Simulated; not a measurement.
# Rb2Br6W, PBEsol: a self-consistent calculation at fixed positions

Program: an electronic-structure code (development build), plane waves with its own PAW datasets. The cell is strained, with displaced atoms. It was generated, and needn't be a real material.

## Input

Lengths are in Å, energies in eV and positions fractional. Keys for the starting density, mixing and convergence are left out.

```yaml
crystal:
  lattice:
    - [-0.024749, 5.226375, 5.413263]
    - [5.171626, -0.010606, 5.39912]
    - [5.179025, 5.219631, -0.018005]
  atoms:
    - { symbol: Rb, position: [0.25078, 0.280535, 0.252202] }
    - { symbol: Rb, position: [0.740969, 0.764878, 0.761272] }
    - { symbol: Br, position: [0.731992, 0.235667, 0.273486] }
    - { symbol: Br, position: [0.204116, 0.798322, 0.247072] }
    - { symbol: Br, position: [0.227187, 0.784868, 0.738783] }
    - { symbol: Br, position: [0.763294, 0.229161, 0.732012] }
    - { symbol: Br, position: [0.211368, 0.245489, 0.766663] }
    - { symbol: Br, position: [0.765687, 0.760609, 0.24793] }
    - { symbol: W, position: [0.003865, 0.004805, 0.007225] }
kpoints:
  mp_grid: { grid: [3, 3, 3], shift: [0.0, 0.5, 0.0] }
magnetization:
  spin_polarized: false
scf:
  occupations: { method: fermi_dirac }
  lower_state_search: "off"
hamiltonian:
  pseudopotentials: { kind: paw }
  xc: pbesol
basis:
  ecutwfc: 420
```

## Result

- Free energy: -33118.1095 eV per cell, -3679.7899 eV per atom (its zero depends on the PAW datasets)
- Energy extrapolated to zero smearing: -33117.9658 eV per cell
- Valence electrons: 74
- k-points at the start of the run: 14
- Spin: not polarised

Electrons near each atom are the smooth valence density's integral over a sphere (radii in Å: Rb 1.40, Br 1.40, W 1.40). The spheres may overlap, only waves up to 11 Å⁻¹ are summed, and the values aren't ionic charges.

| Atom | Electrons |
|---|---|
| Rb 1 | 7.43 |
| Rb 2 | 7.43 |
| Br 3 | 6.09 |
| Br 4 | 6.24 |
| Br 5 | 6.10 |
| Br 6 | 6.06 |
| Br 7 | 6.15 |
| Br 8 | 6.09 |
| W 9 | 12.40 |

Long-wave Fourier components of the smooth valence density, as its integral over the cell times exp(-iG·r), in electrons:

| h k l | d, Å | Re | Im |
|---|---|---|---|
| 1 0 0 | 6.108 | 15.4 | 0.25 |
| 0 0 1 | 6.097 | 10.9 | -0.51 |
| 0 1 0 | 6.086 | 15.7 | -0.65 |
| 1 1 1 | 6.070 | 13.5 | -1.16 |
| 1 1 0 | 5.415 | 8.62 | 1.27 |
| 1 0 1 | 5.228 | 8.27 | -1.10 |
| 0 1 1 | 5.188 | 8.00 | 1.82 |
| 0 1 -1 | 3.763 | 11.3 | -0.13 |
| 2 1 1 | 3.760 | 11.8 | -3.39 |
| 1 0 -1 | 3.757 | 11.6 | -1.07 |
| 1 2 1 | 3.735 | 10.8 | -3.92 |
| 1 -1 0 | 3.689 | 12.1 | -0.35 |
| 1 1 2 | 3.676 | 11.1 | -4.74 |
| 2 1 0 | 3.248 | 6.55 | -1.10 |

This state isn't known to be the ground state.
